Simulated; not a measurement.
# Se8La4Cu4, r2SCAN: a self-consistent calculation at fixed positions

Program: an electronic-structure code (development build), plane waves with its own PAW datasets. The cell is strained, with displaced atoms. It was generated, and needn't be a real material.

## Input

Lengths are in Å, energies in eV and positions fractional. Keys for the starting density, mixing and convergence are left out.

```yaml
crystal:
  lattice:
    - [6.761965, 0.037404, 0.03089]
    - [0.041617, 7.526601, 0.009689]
    - [-0.909913, 0.003915, 7.157773]
  atoms:
    - { symbol: Se, position: [0.566644, 0.298627, 0.014084] }
    - { symbol: Se, position: [0.434279, 0.800554, 0.504939] }
    - { symbol: Se, position: [0.377962, 0.703676, 0.023667] }
    - { symbol: Se, position: [0.548051, 0.185789, 0.549342] }
    - { symbol: La, position: [0.294789, 0.052081, 0.216472] }
    - { symbol: La, position: [0.709297, 0.537399, 0.293887] }
    - { symbol: La, position: [0.683835, 0.952414, 0.847265] }
    - { symbol: La, position: [0.300583, 0.467283, 0.709397] }
    - { symbol: Se, position: [0.085318, 0.357901, 0.267331] }
    - { symbol: Se, position: [0.91266, 0.892759, 0.246213] }
    - { symbol: Se, position: [0.900228, 0.634973, 0.688892] }
    - { symbol: Se, position: [0.134235, 0.107625, 0.823167] }
    - { symbol: Cu, position: [0.097506, 0.622641, 0.046142] }
    - { symbol: Cu, position: [0.908211, 0.175123, 0.471922] }
    - { symbol: Cu, position: [0.898538, 0.344485, 0.963746] }
    - { symbol: Cu, position: [0.080039, 0.8291, 0.592321] }
kpoints:
  mp_grid: { grid: [3, 3, 3], shift: [0.5, 0.0, 0.5] }
magnetization:
  spin_polarized: false
scf:
  occupations: { method: fermi_dirac }
  lower_state_search: "off"
hamiltonian:
  pseudopotentials: { kind: paw }
  xc: r2scan
basis:
  ecutwfc: 500
```

## Result

- Free energy: -95429.5816 eV per cell, -5964.3488 eV per atom (its zero depends on the PAW datasets)
- Energy extrapolated to zero smearing: -95429.5810 eV per cell
- Valence electrons: 248
- k-points at the start of the run: 14
- Spin: not polarised

Electrons near each atom are the smooth valence density's integral over a sphere (radii in Å: Se 1.40, La 1.40, Cu 1.40). The spheres may overlap, only waves up to 11 Å⁻¹ are summed, and the values aren't ionic charges.

| Atom | Electrons |
|---|---|
| Se 1 | 15.31 |
| Se 2 | 15.20 |
| Se 3 | 15.58 |
| Se 4 | 15.22 |
| La 5 | 8.28 |
| La 6 | 8.20 |
| La 7 | 8.16 |
| La 8 | 8.21 |
| Se 9 | 15.32 |
| Se 10 | 15.13 |
| Se 11 | 15.40 |
| Se 12 | 15.10 |
| Cu 13 | 18.90 |
| Cu 14 | 18.34 |
| Cu 15 | 18.57 |
| Cu 16 | 18.79 |

Long-wave Fourier components of the smooth valence density, as the integral over the cell of the density times exp(-iG·r), in electrons:

| h k l | d, Å | Re | Im |
|---|---|---|---|
| 0 1 0 | 7.526 | -0.85 | -2.52 |
| 0 0 1 | 7.162 | 4.51 | 3.20 |
| 1 0 0 | 6.712 | 44.1 | -6.77 |
| 1 0 -1 | 5.224 | -1.35 | -5.70 |
| 0 1 1 | 5.195 | -39.6 | -1.80 |
| 0 1 -1 | 5.182 | -29.6 | -11.8 |
| 1 1 0 | 5.037 | 19.1 | 0.84 |
| 1 -1 0 | 4.981 | -30.5 | -3.03 |
| 1 0 1 | 4.625 | 2.96 | -11.2 |
| 1 1 -1 | 4.306 | 1.47 | -0.61 |
| 1 -1 -1 | 4.278 | -31.2 | 5.60 |
| 1 1 1 | 3.957 | -9.31 | 0.24 |
| 1 -1 1 | 3.924 | 2.95 | 1.65 |
| 0 2 0 | 3.763 | -42.8 | -2.78 |

This state isn't known to be the ground state.
